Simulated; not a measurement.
# SnAuMn, HSE06: a self-consistent calculation at fixed positions

Program: an electronic-structure code (development build), plane waves with its own PAW datasets. The cell is a known structure type with other elements put in, at an estimated volume. It was generated, and needn't be a real material.

## Input

Lengths are in Å, energies in eV and positions fractional. Keys for the starting density, mixing and convergence are left out.

```yaml
crystal:
  lattice:
    - [0.0, 3.218623, 3.218623]
    - [3.218623, 0.0, 3.218623]
    - [3.218623, 3.218623, 0.0]
  atoms:
    - { symbol: Sn, position: [0.0, 0.0, 0.0] }
    - { symbol: Au, position: [0.5, 0.5, 0.5] }
    - { symbol: Mn, position: [0.25, 0.25, 0.25], spin: 4.5 }
kpoints:
  mp_grid: { grid: [3, 3, 3], shift: [0, 0, 0] }
magnetization:
  spin_polarized: true
scf:
  occupations: { method: fermi_dirac }
hamiltonian:
  pseudopotentials: { kind: paw }
  xc: hse06
basis:
  ecutwfc: 420
```

## Result

The hybrid ran on the mesh above. Its free energy and density were then corrected to a 5×5×5 mesh, by adding the change that a PBE run showed between the two meshes.

- Free energy: -23078.5299 eV per cell, -7692.8433 eV per atom (its zero depends on the PAW datasets)
- Valence electrons: 48
- k-points at the start of the run: 4
- Spin: collinear
- Total spin moment of the cell: about 4.5 μB

Electrons near each atom are the smooth valence density's integral over a sphere (radii in Å: Sn 1.40, Au 1.40, Mn 1.40). The spheres may overlap, only waves up to 11 Å⁻¹ are summed, and the values aren't ionic charges. The spin moments are the program's own, from other spheres that don't overlap.

| Atom | Electrons | Spin moment, μB |
|---|---|---|
| Sn 1 | 12.23 | -0.18 |
| Au 2 | 17.81 | 0.00 |
| Mn 3 | 14.08 | 4.19 |

Long-wave Fourier components of the smooth valence density, as its integral over the cell times exp(-iG·r), in electrons:

| h k l | d, Å | Re | Im |
|---|---|---|---|
| 0 0 1 | 3.716 | -4.18 | -11.5 |
| 0 1 0 | 3.716 | -4.18 | -11.5 |
| 1 0 0 | 3.716 | -4.18 | -11.5 |
| 1 1 1 | 3.716 | -4.18 | 11.5 |
| 0 1 1 | 3.219 | 10.3 | 0.00 |
| 1 0 1 | 3.219 | 10.3 | 0.00 |
| 1 1 0 | 3.219 | 10.3 | 0.00 |
| 0 1 -1 | 2.276 | 23.2 | 0.00 |
| 1 0 -1 | 2.276 | 23.2 | 0.00 |
| 1 1 2 | 2.276 | 23.2 | 0.00 |
| 1 2 1 | 2.276 | 23.2 | 0.00 |
| 1 -1 0 | 2.276 | 23.2 | 0.00 |
| 2 1 1 | 2.276 | 23.2 | 0.00 |
| 0 1 2 | 1.941 | -1.69 | 7.27 |

This state isn't known to be the ground state.
